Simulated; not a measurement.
# SmCuGa3, PBE: a self-consistent calculation at fixed positions

Program: an electronic-structure code (development build), plane waves with its own PAW datasets. The cell is strained, with displaced atoms. It was generated, and needn't be a real material.

## Input

Lengths are in Å, energies in eV and positions fractional. Keys for the starting density, mixing and convergence are left out.

```yaml
crystal:
  lattice:
    - [0.080718, 4.100417, 0.056803]
    - [4.170473, 0.080718, 0.105153]
    - [1.99166, 2.018216, -4.966045]
  atoms:
    - { symbol: Sm, position: [0.113392, 0.170727, 0.726317] }
    - { symbol: Cu, position: [0.530963, 0.547986, 0.950897] }
    - { symbol: Ga, position: [0.875792, 0.390851, 0.14735] }
    - { symbol: Ga, position: [0.411601, 0.941714, 0.158719] }
    - { symbol: Ga, position: [0.765604, 0.775088, 0.507807] }
kpoints:
  mp_grid: { grid: [5, 5, 4], shift: [0.0, 0.5, 0.0] }
magnetization:
  spin_polarized: true
scf:
  occupations: { method: fermi_dirac }
hamiltonian:
  pseudopotentials: { kind: paw }
  xc: pbe
basis:
  ecutwfc: 420
```

## Result

- Free energy: -26219.5889 eV per cell, -5243.9178 eV per atom (its zero depends on the PAW datasets)
- Energy extrapolated to zero smearing: -26219.4579 eV per cell
- Valence electrons: 74
- k-points at the start of the run: 51
- Spin: collinear
- Total spin moment of the cell: about 5.7 μB

Electrons near each atom are the smooth valence density's integral over a sphere (radii in Å: Sm 1.40, Cu 1.40, Ga 1.40). The spheres may overlap, only waves up to 11 Å⁻¹ are summed, and the values aren't ionic charges. The spin moments are the program's own, from other spheres that don't overlap.

| Atom | Electrons | Spin moment, μB |
|---|---|---|
| Sm 1 | 13.86 | 5.43 |
| Cu 2 | 19.28 | 0.01 |
| Ga 3 | 12.51 | 0.00 |
| Ga 4 | 12.27 | -0.01 |
| Ga 5 | 12.25 | -0.01 |

Long-wave Fourier components of the smooth valence density, as its integral over the cell times exp(-iG·r), in electrons:

| h k l | d, Å | Re | Im |
|---|---|---|---|
| 0 0 1 | 5.041 | 16.1 | -0.22 |
| 0 1 0 | 3.920 | -6.96 | 2.63 |
| 1 0 0 | 3.831 | -8.04 | 8.13 |
| 0 1 1 | 3.781 | -11.3 | -7.32 |
| 1 0 1 | 3.761 | -10.8 | -0.08 |
| 1 1 1 | 2.977 | 14.7 | -10.0 |
| 1 -1 0 | 2.866 | 13.2 | 2.45 |
| 0 1 -1 | 2.683 | -17.4 | -3.44 |
| 1 0 -1 | 2.633 | -19.4 | -6.85 |
| 1 1 0 | 2.629 | -3.71 | -26.8 |
| 1 0 2 | 2.565 | -14.5 | 6.58 |
| 0 1 2 | 2.552 | -19.6 | 8.27 |
| 0 0 2 | 2.520 | 6.52 | -10.5 |
| 1 -1 1 | 2.510 | -10.6 | 23.4 |

This state isn't known to be the ground state. An open f shell has many self-consistent states, and a run often ends in a higher one.
